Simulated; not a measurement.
# P2, PBE: a self-consistent calculation at fixed positions

Program: an electronic-structure code (development build), plane waves with its own PAW datasets. The cell is a known structure type with other elements put in, then strained and with its atoms displaced. It was generated, and needn't be a real material.

## Input

Lengths are in Å, energies in eV and positions fractional. Keys for the starting density, mixing and convergence are left out.

```yaml
crystal:
  lattice:
    - [2.898577, -0.004086, 0.005118]
    - [-1.452827, 2.49611, -0.007329]
    - [0.008097, -0.008714, 4.547864]
  atoms:
    - { symbol: P, position: [0.212425, 0.63062, 0.293982] }
    - { symbol: P, position: [0.689319, 0.313406, 0.73751] }
kpoints:
  mp_grid: { grid: [7, 7, 4], shift: [0.5, 0.0, 0.0] }
magnetization:
  spin_polarized: false
scf:
  occupations: { method: fermi_dirac, width: 0.0611 }
  lower_state_search: "off"
hamiltonian:
  pseudopotentials: { kind: paw }
  xc: pbe
basis:
  ecutwfc: 420
```

## Result

- Free energy: -1509.7808 eV per cell, -754.8904 eV per atom (its zero depends on the PAW datasets)
- Energy extrapolated to zero smearing: -1509.7724 eV per cell
- Valence electrons: 10
- k-points at the start of the run: 99
- Spin: not polarised

Electrons near each atom are the smooth valence density's integral over a sphere (radii in Å: P 1.39). The spheres may overlap, only waves up to 11 Å⁻¹ are summed, and the values aren't ionic charges.

| Atom | Electrons |
|---|---|
| P 1 | 4.26 |
| P 2 | 4.26 |

Long-wave Fourier components of the smooth valence density, as its integral over the cell times exp(-iG·r), in electrons:

| h k l | d, Å | Re | Im |
|---|---|---|---|
| 0 0 1 | 4.548 | -1.11 | 0.11 |
| 1 -1 0 | 2.509 | -1.59 | -0.21 |
| 1 0 0 | 2.503 | -0.11 | -0.04 |
| 0 1 0 | 2.494 | -1.06 | -0.19 |
| 0 0 2 | 2.274 | -1.22 | 0.24 |
| 1 -1 1 | 2.202 | 0.87 | 0.03 |
| 1 0 1 | 2.194 | -1.07 | -0.23 |
| 1 -1 -1 | 2.192 | -0.46 | -0.11 |
| 1 0 -1 | 2.192 | 1.00 | 0.43 |
| 0 1 -1 | 2.190 | -0.77 | -0.22 |
| 0 1 1 | 2.183 | 1.02 | 0.08 |
| 1 -1 2 | 1.689 | -0.09 | 0.01 |
| 0 1 -2 | 1.683 | -0.12 | -0.05 |
| 1 0 -2 | 1.682 | 0.13 | 0.07 |

This state isn't known to be the ground state.
